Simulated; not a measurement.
# Ca4Li2, r2SCAN: a self-consistent calculation at fixed positions

Program: an electronic-structure code (development build), plane waves with its own PAW datasets. The cell is a known structure type with other elements put in, at an estimated volume, with no exact symmetry. It was generated, and needn't be a real material.

## Input

Lengths are in Å, energies in eV and positions fractional. Keys for the starting density, mixing and convergence are left out.

```yaml
crystal:
  lattice:
    - [-0.04982709, 4.56716967, 0.01457961]
    - [4.5284307, -0.04982709, 0.03992375]
    - [2.17221513, 2.23417211, -7.68731882]
  atoms:
    - { symbol: Ca, position: [0.506901, 0.995869, 0.987824] }
    - { symbol: Ca, position: [0.002145, 0.523262, 0.019298] }
    - { symbol: Ca, position: [0.342249, 0.288704, 0.367126] }
    - { symbol: Ca, position: [0.624073, 0.552575, 0.689114] }
    - { symbol: Li, position: [0.161719, 0.163436, 0.733619] }
    - { symbol: Li, position: [0.864191, 0.809882, 0.265992] }
kpoints:
  mp_grid: { grid: [4, 4, 3], shift: [0.5, 0.0, 0.0] }
magnetization:
  spin_polarized: false
scf:
  occupations: { method: fermi_dirac }
  lower_state_search: "off"
hamiltonian:
  pseudopotentials: { kind: paw }
  xc: r2scan
basis:
  ecutwfc: 500
```

## Result

- Free energy: -7694.0308 eV per cell, -1282.3385 eV per atom (its zero depends on the PAW datasets)
- Energy extrapolated to zero smearing: -7693.9554 eV per cell
- Valence electrons: 46
- k-points at the start of the run: 24
- Spin: not polarised

Electrons near each atom are the smooth valence density's integral over a sphere (radii in Å: Ca 1.40, Li 1.40). The spheres may overlap, only waves up to 11 Å⁻¹ are summed, and the values aren't ionic charges.

| Atom | Electrons |
|---|---|
| Ca 1 | 8.58 |
| Ca 2 | 8.57 |
| Ca 3 | 8.37 |
| Ca 4 | 8.46 |
| Li 5 | 2.80 |
| Li 6 | 2.70 |

Long-wave Fourier components of the smooth valence density, as its integral over the cell times exp(-iG·r), in electrons:

| h k l | d, Å | Re | Im |
|---|---|---|---|
| 0 0 1 | 7.714 | 7.94 | 1.28 |
| 1 0 0 | 4.386 | -6.37 | -0.97 |
| 1 0 1 | 4.371 | -1.33 | -1.15 |
| 0 1 0 | 4.365 | -6.44 | -3.24 |
| 0 1 1 | 4.323 | 0.38 | 1.72 |
| 0 0 2 | 3.857 | 3.49 | 1.41 |
| 0 1 -1 | 3.428 | 5.68 | 6.98 |
| 1 0 -1 | 3.426 | 8.26 | 4.97 |
| 1 0 2 | 3.403 | 8.46 | -4.81 |
| 0 1 2 | 3.369 | 9.48 | 4.76 |
| 1 -1 0 | 3.251 | 2.80 | -5.41 |
| 1 1 1 | 3.180 | 1.77 | 5.55 |
| 1 -1 1 | 3.004 | -16.3 | 2.91 |
| 1 -1 -1 | 2.987 | -16.6 | 0.79 |

This state isn't known to be the ground state.
